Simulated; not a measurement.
# Er4Co2Si4, PBE: a self-consistent calculation at fixed positions

Program: an electronic-structure code (development build), plane waves with its own PAW datasets. The cell is strained, with displaced atoms. It was generated, and needn't be a real material.

## Input

Lengths are in Å, energies in eV and positions fractional. Keys for the starting density, mixing and convergence are left out.

```yaml
crystal:
  lattice:
    - [0.071029, 4.227874, 0.023179]
    - [5.127204, -2.025151, -0.072055]
    - [-0.267626, 2.0581, -8.447357]
  atoms:
    - { symbol: Er, position: [0.009717, 0.671752, 0.648264], spin: 3.0 }
    - { symbol: Er, position: [0.980464, 0.337567, 0.334311], spin: 3.0 }
    - { symbol: Co, position: [0.289445, 0.942112, 0.375165], spin: 3.0 }
    - { symbol: Co, position: [0.719666, 0.07954, 0.616901], spin: 3.0 }
    - { symbol: Si, position: [0.502468, 0.865958, 0.858609], spin: 0.0 }
    - { symbol: Si, position: [0.521254, 0.157923, 0.128143], spin: 0.0 }
    - { symbol: Si, position: [0.356693, 0.251437, 0.570711], spin: 0.0 }
    - { symbol: Si, position: [0.615265, 0.743257, 0.443065], spin: 0.0 }
    - { symbol: Er, position: [0.169613, 0.275017, 0.910312], spin: 3.0 }
    - { symbol: Er, position: [0.809453, 0.750463, 0.097143], spin: 3.0 }
kpoints:
  mp_grid: { grid: [5, 4, 2], shift: [0.0, 0.5, 0.5] }
magnetization:
  spin_polarized: true
scf:
  occupations: { method: fermi_dirac }
hamiltonian:
  pseudopotentials: { kind: paw }
  xc: pbe
basis:
  ecutwfc: 420
```

## Result

- Free energy: -61150.7495 eV per cell, -6115.0750 eV per atom (its zero depends on the PAW datasets)
- Energy extrapolated to zero smearing: -61150.4640 eV per cell
- Valence electrons: 138
- k-points at the start of the run: 20
- Spin: collinear
- Total spin moment of the cell: about 10.6 μB

Electrons near each atom are the smooth valence density's integral over a sphere (radii in Å: Er 1.40, Co 1.39, Si 1.40). The spheres may overlap, only waves up to 11 Å⁻¹ are summed, and the values aren't ionic charges. The spin moments are the program's own, from other spheres that don't overlap.

| Atom | Electrons | Spin moment, μB |
|---|---|---|
| Er 1 | 20.12 | 2.63 |
| Er 2 | 20.07 | 2.63 |
| Co 3 | 17.01 | 0.03 |
| Co 4 | 17.11 | 0.01 |
| Si 5 | 3.43 | 0.00 |
| Si 6 | 3.50 | 0.00 |
| Si 7 | 3.70 | 0.00 |
| Si 8 | 3.70 | 0.00 |
| Er 9 | 20.00 | 2.59 |
| Er 10 | 19.99 | 2.59 |

Long-wave Fourier components of the smooth valence density, as its integral over the cell times exp(-iG·r), in electrons:

| h k l | d, Å | Re | Im |
|---|---|---|---|
| 0 0 1 | 8.461 | -13.9 | -2.17 |
| 0 1 0 | 5.159 | 9.47 | -1.37 |
| 0 1 -1 | 4.452 | -11.3 | 0.20 |
| 0 1 1 | 4.359 | -8.55 | -1.76 |
| 0 0 2 | 4.231 | 3.83 | -2.36 |
| 1 0 0 | 3.871 | 34.8 | 2.22 |
| 1 0 1 | 3.836 | -0.61 | 0.17 |
| 1 -1 0 | 3.770 | -7.24 | 2.56 |
| 1 -1 1 | 3.767 | 39.3 | 5.23 |
| 0 1 -2 | 3.310 | -31.2 | 1.99 |
| 1 0 -1 | 3.271 | -2.74 | -0.74 |
| 0 1 2 | 3.234 | 42.6 | -0.70 |
| 1 0 2 | 3.209 | 39.2 | -0.89 |
| 1 -1 -1 | 3.191 | 42.4 | 5.06 |

This state isn't known to be the ground state. An open f shell has many self-consistent states, and a run often ends in a higher one.
